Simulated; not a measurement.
# FeCr, PBE with spin-orbit coupling: a self-consistent calculation at fixed positions

Program: an electronic-structure code (development build), plane waves with its own PAW datasets. The cell is a known structure type with other elements put in, at an estimated volume. It was generated, and needn't be a real material.

## Input

Lengths are in Å, energies in eV and positions fractional. Keys for the starting density, mixing and convergence are left out.

```yaml
crystal:
  lattice:
    - [2.80626564, 0.0, 0.0]
    - [0.0, 2.80626564, 0.0]
    - [0.0, 0.0, 2.80626564]
  atoms:
    - { symbol: Fe, position: [0.0, 0.0, 0.0], spin: 3.4, spin_axis: [0.0, 0.0, 1.0] }
    - { symbol: Cr, position: [0.5, 0.5, 0.5], spin: 2.55, spin_axis: [1.0, 0.0, 0.0] }
kpoints:
  mp_grid: { grid: [6, 6, 6], shift: [0.0, 0.0, 0.0] }
magnetization:
  noncollinear: true
  spin_orbit: true
scf:
  occupations: { method: fermi_dirac }
hamiltonian:
  pseudopotentials: { kind: paw_fr }
  xc: pbe
basis:
  ecutwfc: 420
```

## Result

The moments were held by a constraint that the input above leaves out: spin_locking {"lock_directions": true}.

- Free energy: -7858.2080 eV per cell, -3929.1040 eV per atom (its zero depends on the PAW datasets)
- Energy extrapolated to zero smearing: -7858.1547 eV per cell
- Valence electrons: 30
- k-points at the start of the run: 80
- Spin: spinor wavefunctions
- Total spin moment of the cell: about (0.0, 0.0, 1.6) μB

Electrons near each atom are the smooth valence density's integral over a sphere (radii in Å: Fe 1.40, Cr 1.40). The spheres may overlap, only waves up to 11 Å⁻¹ are summed, and the values aren't ionic charges. The spin moments are the program's own, under a smooth weight round each atom that overlaps its neighbours', so an atom can show some of a neighbour's spin and they needn't add up to the total.

| Atom | Electrons | Spin moment (x, y, z), μB |
|---|---|---|
| Fe 1 | 16.30 | 0.00, 0.00, 1.53 |
| Cr 2 | 13.99 | 0.00, 0.00, 0.03 |

Long-wave Fourier components of the smooth valence density, as the integral over the cell of the density times exp(-iG·r), in electrons:

| h k l | d, Å | Re | Im |
|---|---|---|---|
| 0 0 1 | 2.806 | 2.04 | 0.00 |
| 0 1 0 | 2.806 | 2.04 | 0.00 |
| 1 0 0 | 2.806 | 2.04 | 0.00 |
| 0 1 1 | 1.984 | 14.8 | 0.00 |
| 0 1 -1 | 1.984 | 14.8 | 0.00 |
| 1 0 1 | 1.984 | 14.8 | 0.00 |
| 1 0 -1 | 1.984 | 14.8 | 0.00 |
| 1 1 0 | 1.984 | 14.8 | 0.00 |
| 1 -1 0 | 1.984 | 14.8 | 0.00 |
| 1 1 1 | 1.620 | 1.55 | 0.00 |
| 1 1 -1 | 1.620 | 1.55 | 0.00 |
| 1 -1 1 | 1.620 | 1.55 | 0.00 |
| 1 -1 -1 | 1.620 | 1.55 | 0.00 |
| 0 0 2 | 1.403 | 9.24 | 0.00 |
